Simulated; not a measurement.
# Ti2N2Br2, a composed functional: a self-consistent calculation at fixed positions

Program: an electronic-structure code (development build), plane waves with its own PAW datasets. The cell is strained, with displaced atoms. It was generated, and needn't be a real material.

## Input

Lengths are in Å, energies in eV and positions fractional. Keys for the starting density, mixing and convergence are left out.

```yaml
crystal:
  lattice:
    - [3.991461, 0.017544, -0.032681]
    - [0.014962, 3.429263, 0.053168]
    - [-0.06934, 0.132277, 8.562413]
  atoms:
    - { symbol: Ti, position: [0.002604, 0.500774, 0.08113] }
    - { symbol: Ti, position: [0.509201, 0.001812, 0.923763] }
    - { symbol: "N", position: [0.005184, 0.012231, 0.948586] }
    - { symbol: "N", position: [0.497991, 0.49767, 0.050659] }
    - { symbol: Br, position: [0.005182, 0.996494, 0.335375] }
    - { symbol: Br, position: [0.506273, 0.490824, 0.676584] }
kpoints:
  mp_grid: { grid: [5, 5, 2], shift: [0.0, 0.5, 0.0] }
magnetization:
  spin_polarized: false
scf:
  occupations: { method: fermi_dirac }
  lower_state_search: "off"
hamiltonian:
  pseudopotentials: { kind: paw }
  xc:
    exchange: { pbe: { weight: 1.0, kappa: 1.016, mu: 0.1455 } }
    correlation: lyp
basis:
  ecutwfc: 420
```

## Result

- Free energy: -11212.8448 eV per cell, -1868.8075 eV per atom (its zero depends on the PAW datasets)
- Energy extrapolated to zero smearing: -11212.8438 eV per cell
- Valence electrons: 48
- k-points at the start of the run: 26
- Spin: not polarised

Electrons near each atom are the smooth valence density's integral over a sphere (radii in Å: Ti 1.40, N 1.02, Br 1.40). The spheres may overlap, only waves up to 11 Å⁻¹ are summed, and the values aren't ionic charges.

| Atom | Electrons |
|---|---|
| Ti 1 | 11.36 |
| Ti 2 | 11.45 |
| N 3 | 4.95 |
| N 4 | 4.97 |
| Br 5 | 6.01 |
| Br 6 | 6.03 |

Long-wave Fourier components of the smooth valence density, as the integral over the cell of the density times exp(-iG·r), in electrons:

| h k l | d, Å | Re | Im |
|---|---|---|---|
| 0 0 1 | 8.559 | 22.4 | -0.05 |
| 0 0 2 | 4.279 | 11.6 | 0.12 |
| 1 0 0 | 3.991 | 0.00 | 0.21 |
| 1 0 -1 | 3.640 | 0.13 | 12.1 |
| 1 0 1 | 3.594 | -0.86 | -11.6 |
| 0 1 0 | 3.428 | -0.01 | -0.54 |
| 0 1 1 | 3.217 | 0.25 | 3.44 |
| 0 1 -1 | 3.149 | -0.47 | -4.11 |
| 1 0 -2 | 2.943 | 0.20 | 3.31 |
| 1 0 2 | 2.895 | -0.28 | -3.29 |
| 0 0 3 | 2.853 | 10.3 | -0.62 |
| 0 1 2 | 2.717 | 0.67 | 18.5 |
| 0 1 -2 | 2.636 | 0.50 | -18.2 |
| 1 1 0 | 2.612 | -2.48 | 0.35 |

This state isn't known to be the ground state.
